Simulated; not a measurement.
# O2Rb2Cd, r2SCAN: a self-consistent calculation at fixed positions

Program: an electronic-structure code (development build), plane waves with its own PAW datasets. The cell is a known structure type with other elements put in, at an estimated volume. It was generated, and needn't be a real material.

## Input

Lengths are in Å, energies in eV and positions fractional. Keys for the starting density, mixing and convergence are left out.

```yaml
crystal:
  lattice:
    - [0.0, 4.134539, 0.0]
    - [4.134539, 0.0, 0.0]
    - [2.06727, 2.06727, -7.102798]
  atoms:
    - { symbol: O, position: [0.138, 0.138, 0.724] }
    - { symbol: O, position: [0.862, 0.862, 0.276] }
    - { symbol: Rb, position: [0.338, 0.338, 0.324] }
    - { symbol: Rb, position: [0.662, 0.662, 0.676] }
    - { symbol: Cd, position: [0.0, 0.0, 0.0] }
kpoints:
  mp_grid: { grid: [5, 5, 3], shift: [0.0, 0.0, 0.5] }
magnetization:
  spin_polarized: false
scf:
  occupations: { method: fermi_dirac }
  lower_state_search: "off"
hamiltonian:
  pseudopotentials: { kind: paw }
  xc: r2scan
basis:
  ecutwfc: 500
```

## Result

- Free energy: -15962.0865 eV per cell, -3192.4173 eV per atom (its zero depends on the PAW datasets)
- Energy extrapolated to zero smearing: -15962.0865 eV per cell
- Valence electrons: 50
- k-points at the start of the run: 24
- Spin: not polarised

Electrons near each atom are the smooth valence density's integral over a sphere (radii in Å: O 0.95, Rb 1.40, Cd 1.40). The spheres may overlap, only waves up to 11 Å⁻¹ are summed, and the values aren't ionic charges.

| Atom | Electrons |
|---|---|
| O 1 | 5.59 |
| O 2 | 5.59 |
| Rb 3 | 7.49 |
| Rb 4 | 7.49 |
| Cd 5 | 19.09 |

Long-wave Fourier components of the smooth valence density, as the integral over the cell of the density times exp(-iG·r), in electrons:

| h k l | d, Å | Re | Im |
|---|---|---|---|
| 0 0 1 | 7.103 | 9.53 | 0.00 |
| 1 0 0 | 3.970 | 16.6 | 0.00 |
| 0 1 0 | 3.970 | 16.6 | 0.00 |
| 0 1 1 | 3.970 | 16.6 | 0.00 |
| 1 0 1 | 3.970 | 16.6 | 0.00 |
| 0 0 2 | 3.551 | -1.14 | 0.00 |
| 1 0 -1 | 3.114 | 14.5 | 0.00 |
| 0 1 2 | 3.114 | 14.5 | 0.00 |
| 0 1 -1 | 3.114 | 14.5 | 0.00 |
| 1 0 2 | 3.114 | 14.5 | 0.00 |
| 1 1 1 | 2.924 | 30.2 | 0.00 |
| 1 -1 0 | 2.924 | 30.2 | 0.00 |
| 1 1 0 | 2.704 | 7.85 | 0.00 |
| 1 1 2 | 2.704 | 7.85 | 0.00 |

This state isn't known to be the ground state.
